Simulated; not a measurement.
# ZnMgC2O6, HSE06: a self-consistent calculation at fixed positions

Program: an electronic-structure code (development build), plane waves with its own PAW datasets. The cell is a known structure type with other elements put in, at an estimated volume. It was generated, and needn't be a real material.

## Input

Lengths are in Å, energies in eV and positions fractional. Keys for the starting density, mixing and convergence are left out.

```yaml
crystal:
  lattice:
    - [2.291859, 3.969614, 0.0]
    - [-2.291859, 3.969614, 0.0]
    - [0.0, -2.646409, 5.002721]
  atoms:
    - { symbol: Zn, position: [0.0, 0.0, 0.0] }
    - { symbol: Mg, position: [0.5, 0.5, 0.5] }
    - { symbol: C, position: [0.2435, 0.2435, 0.7305] }
    - { symbol: C, position: [0.7565, 0.7565, 0.2695] }
    - { symbol: O, position: [0.7618, 0.7662, 0.8367] }
    - { symbol: O, position: [0.3087, 0.7618, 0.8367] }
    - { symbol: O, position: [0.7662, 0.3087, 0.8367] }
    - { symbol: O, position: [0.2382, 0.2338, 0.1633] }
    - { symbol: O, position: [0.6913, 0.2382, 0.1633] }
    - { symbol: O, position: [0.2338, 0.6913, 0.1633] }
kpoints:
  mp_grid: { grid: [3, 3, 2], shift: [0, 0, 0] }
magnetization:
  spin_polarized: false
scf:
  occupations: { method: gaussian, width: 0.0157 }
hamiltonian:
  pseudopotentials: { kind: paw }
  xc: hse06
basis:
  ecutwfc: 420
```

## Result

The hybrid ran on the mesh above. Its free energy and density were then corrected to a 5×5×4 mesh, by adding the change that a PBE run showed between the two meshes.

- Free energy: -9108.7499 eV per cell, -910.8750 eV per atom (its zero depends on the PAW datasets)
- Valence electrons: 66
- k-points at the start of the run: 10
- Spin: not polarised

Electrons near each atom are the smooth valence density's integral over a sphere (radii in Å: Zn 1.40, Mg 1.40, C 1.06, O 0.95). The spheres may overlap, only waves up to 11 Å⁻¹ are summed, and the values aren't ionic charges.

| Atom | Electrons |
|---|---|
| Zn 1 | 16.70 |
| Mg 2 | 9.62 |
| C 3 | 2.72 |
| C 4 | 2.72 |
| O 5 | 5.66 |
| O 6 | 5.66 |
| O 7 | 5.66 |
| O 8 | 5.66 |
| O 9 | 5.66 |
| O 10 | 5.66 |

Long-wave Fourier components of the smooth valence density, as its integral over the cell times exp(-iG·r), in electrons:

| h k l | d, Å | Re | Im |
|---|---|---|---|
| 0 0 1 | 5.003 | 17.8 | 0.00 |
| 1 1 -1 | 3.838 | -0.17 | 0.00 |
| 0 1 0 | 3.838 | -0.17 | 0.00 |
| 1 0 0 | 3.838 | -0.16 | 0.00 |
| 1 1 0 | 3.509 | 19.6 | 0.00 |
| 0 1 -1 | 3.509 | 19.6 | 0.00 |
| 1 0 -1 | 3.509 | 19.6 | 0.00 |
| 0 1 1 | 2.727 | 9.62 | 0.00 |
| 1 1 -2 | 2.727 | 9.63 | 0.00 |
| 1 0 1 | 2.727 | 9.60 | 0.00 |
| 0 0 2 | 2.501 | 0.14 | 0.00 |
| 1 1 1 | 2.394 | 8.90 | 0.00 |
| 0 1 -2 | 2.394 | 8.90 | 0.00 |
| 1 0 -2 | 2.394 | 8.91 | 0.00 |

This state isn't known to be the ground state.
